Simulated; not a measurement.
# NiTe, r2SCAN: a self-consistent calculation at fixed positions

Program: an electronic-structure code (development build), plane waves with its own PAW datasets. The cell is a known structure type with other elements put in, at an estimated volume. It was generated, and needn't be a real material.

## Input

Lengths are in Å, energies in eV and positions fractional. Keys for the starting density, mixing and convergence are left out.

```yaml
crystal:
  lattice:
    - [0.0, 2.78802743, 2.78802743]
    - [2.78802743, 0.0, 2.78802743]
    - [2.78802743, 2.78802743, 0.0]
  atoms:
    - { symbol: Ni, position: [0.0, 0.0, 0.0], spin: 2.0 }
    - { symbol: Te, position: [0.5, 0.5, 0.5] }
kpoints:
  mp_grid: { grid: [6, 6, 6], shift: [0.0, 0.0, 0.0] }
magnetization:
  spin_polarized: true
scf:
  occupations: { method: fermi_dirac }
hamiltonian:
  pseudopotentials: { kind: paw }
  xc: r2scan
basis:
  ecutwfc: 500
```

## Result

- Free energy: -12839.9848 eV per cell, -6419.9924 eV per atom (its zero depends on the PAW datasets)
- Energy extrapolated to zero smearing: -12839.9548 eV per cell
- Valence electrons: 34
- k-points at the start of the run: 16
- Spin: collinear
- Total spin moment of the cell: about 1.0 μB

Electrons near each atom are the smooth valence density's integral over a sphere (radii in Å: Ni 1.38, Te 1.40). The spheres may overlap, only waves up to 11 Å⁻¹ are summed, and the values aren't ionic charges. The spin moments are the program's own, from other spheres that don't overlap.

| Atom | Electrons | Spin moment, μB |
|---|---|---|
| Ni 1 | 17.21 | 0.94 |
| Te 2 | 14.09 | 0.04 |

Long-wave Fourier components of the smooth valence density, as the integral over the cell of the density times exp(-iG·r), in electrons:

| h k l | d, Å | Re | Im |
|---|---|---|---|
| 1 1 1 | 3.219 | 4.08 | 0.00 |
| 0 1 0 | 3.219 | 4.08 | 0.00 |
| 1 0 0 | 3.219 | 4.08 | 0.00 |
| 0 0 1 | 3.219 | 4.08 | 0.00 |
| 0 1 1 | 2.788 | 21.8 | 0.00 |
| 1 0 1 | 2.788 | 21.8 | 0.00 |
| 1 1 0 | 2.788 | 21.8 | 0.00 |
| 1 1 2 | 1.971 | 16.2 | 0.00 |
| 1 2 1 | 1.971 | 16.2 | 0.00 |
| 1 -1 0 | 1.971 | 16.2 | 0.00 |
| 2 1 1 | 1.971 | 16.2 | 0.00 |
| 0 1 -1 | 1.971 | 16.2 | 0.00 |
| 1 0 -1 | 1.971 | 16.2 | 0.00 |
| 1 2 2 | 1.681 | 4.34 | 0.00 |

This state isn't known to be the ground state.
